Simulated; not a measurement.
# Y6Al2Os, PBE: a self-consistent calculation at fixed positions

Program: an electronic-structure code (development build), plane waves with its own PAW datasets. The cell is a known structure type with other elements put in, then strained and with its atoms displaced. It was generated, and needn't be a real material.

## Input

Lengths are in Å, energies in eV and positions fractional. Keys for the starting density, mixing and convergence are left out.

```yaml
crystal:
  lattice:
    - [9.13057, -0.116048, 0.011536]
    - [-4.665785, 7.960075, -0.196077]
    - [0.004894, -0.093227, 3.879666]
  atoms:
    - { symbol: "Y", position: [0.259721, 0.983979, 0.507542] }
    - { symbol: "Y", position: [0.72581, 0.717405, 0.511596] }
    - { symbol: "Y", position: [0.986196, 0.247667, 0.471248] }
    - { symbol: Al, position: [0.320255, 0.642153, 0.486993] }
    - { symbol: Al, position: [0.660684, 0.331948, 0.547667] }
    - { symbol: Os, position: [0.011329, 0.009886, 0.021134] }
    - { symbol: "Y", position: [0.619404, 0.027043, 0.011416] }
    - { symbol: "Y", position: [0.385429, 0.380911, 0.987271] }
    - { symbol: "Y", position: [0.001816, 0.618797, 0.03803] }
kpoints:
  mp_grid: { grid: [3, 3, 5], shift: [0.0, 0.0, 0.0] }
magnetization:
  spin_polarized: false
scf:
  occupations: { method: fermi_dirac }
  lower_state_search: "off"
hamiltonian:
  pseudopotentials: { kind: paw }
  xc: pbe
basis:
  ecutwfc: 420
```

## Result

- Free energy: -35551.9257 eV per cell, -3950.2140 eV per atom (its zero depends on the PAW datasets)
- Energy extrapolated to zero smearing: -35551.7113 eV per cell
- Valence electrons: 88
- k-points at the start of the run: 23
- Spin: not polarised

Electrons near each atom are the smooth valence density's integral over a sphere (radii in Å: Y 1.40, Al 1.40, Os 1.40). The spheres may overlap, only waves up to 11 Å⁻¹ are summed, and the values aren't ionic charges.

| Atom | Electrons |
|---|---|
| Y 1 | 8.80 |
| Y 2 | 8.75 |
| Y 3 | 8.84 |
| Al 4 | 1.78 |
| Al 5 | 1.84 |
| Os 6 | 14.52 |
| Y 7 | 8.74 |
| Y 8 | 8.74 |
| Y 9 | 8.74 |

Long-wave Fourier components of the smooth valence density, as its integral over the cell times exp(-iG·r), in electrons:

| h k l | d, Å | Re | Im |
|---|---|---|---|
| 1 -1 0 | 7.991 | 14.4 | -1.97 |
| 0 1 0 | 7.893 | 15.1 | -2.04 |
| 1 0 0 | 7.817 | 15.3 | -0.34 |
| 1 -2 0 | 4.610 | -7.69 | 1.17 |
| 2 -1 0 | 4.564 | -3.49 | -1.39 |
| 1 1 0 | 4.510 | 0.15 | -0.25 |
| 2 -2 0 | 3.995 | 13.9 | 0.48 |
| 0 2 0 | 3.947 | 11.6 | -5.42 |
| 2 0 0 | 3.909 | 11.7 | -2.00 |
| 0 0 1 | 3.876 | 8.70 | -3.18 |
| 0 1 -1 | 3.547 | 3.83 | -1.27 |
| 1 -1 1 | 3.523 | 4.22 | 0.26 |
| 1 0 -1 | 3.504 | 3.31 | 3.14 |
| 1 -1 -1 | 3.453 | 2.12 | -1.46 |

This state isn't known to be the ground state.
